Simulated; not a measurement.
# NAuCa2Zr, r2SCAN: a self-consistent calculation at fixed positions

Program: an electronic-structure code (development build), plane waves with its own PAW datasets. The cell is a crystal's, with a point defect. It was generated, and needn't be a real material.

## Input

Lengths are in Å, energies in eV and positions fractional. Keys for the starting density, mixing and convergence are left out.

```yaml
crystal:
  lattice:
    - [4.554492, -0.024707, 0.099698]
    - [-0.024707, 4.919876, 0.0957]
    - [0.099698, 0.0957, 4.798682]
  atoms:
    - { symbol: "N", position: [0.532059, 0.472714, 0.496005] }
    - { symbol: Au, position: [0.943251, 0.027995, 0.027414] }
    - { symbol: Ca, position: [0.023511, 0.497189, 0.525289] }
    - { symbol: Ca, position: [0.430337, 0.999353, 0.515767] }
    - { symbol: Zr, position: [0.527219, 0.520127, 0.04093] }
kpoints:
  mp_grid: { grid: [4, 4, 4], shift: [0.5, 0.5, 0.5] }
magnetization:
  spin_polarized: false
scf:
  occupations: { method: gaussian, width: 0.0172 }
  lower_state_search: "off"
hamiltonian:
  pseudopotentials: { kind: paw }
  xc: r2scan
basis:
  ecutwfc: 500
```

## Result

- Free energy: -21389.8685 eV per cell, -4277.9737 eV per atom (its zero depends on the PAW datasets)
- Energy extrapolated to zero smearing: -21389.8685 eV per cell
- Valence electrons: 56
- k-points at the start of the run: 32
- Spin: not polarised

Electrons near each atom are the smooth valence density's integral over a sphere (radii in Å: N 1.02, Au 1.40, Ca 1.40, Zr 1.40). The spheres may overlap, only waves up to 11 Å⁻¹ are summed, and the values aren't ionic charges.

| Atom | Electrons |
|---|---|
| N 1 | 4.87 |
| Au 2 | 17.79 |
| Ca 3 | 8.67 |
| Ca 4 | 8.51 |
| Zr 5 | 9.82 |

Long-wave Fourier components of the smooth valence density, as its integral over the cell times exp(-iG·r), in electrons:

| h k l | d, Å | Re | Im |
|---|---|---|---|
| 0 1 0 | 4.917 | 2.40 | -2.56 |
| 0 0 1 | 4.793 | 4.43 | -3.12 |
| 1 0 0 | 4.551 | 2.49 | 3.47 |
| 0 1 1 | 3.502 | 10.0 | -1.41 |
| 1 0 1 | 3.373 | 10.4 | 8.33 |
| 0 1 -1 | 3.366 | 10.2 | 0.06 |
| 1 -1 0 | 3.360 | 9.48 | 3.28 |
| 1 1 0 | 3.321 | 10.9 | -1.47 |
| 1 0 -1 | 3.232 | 7.39 | 7.83 |
| 1 1 1 | 2.807 | 22.1 | -2.50 |
| 1 -1 1 | 2.757 | 21.8 | 3.34 |
| 1 -1 -1 | 2.745 | 19.8 | 11.9 |
| 1 1 -1 | 2.658 | 20.9 | 6.33 |
| 0 2 0 | 2.458 | 25.3 | -3.17 |

This state isn't known to be the ground state.
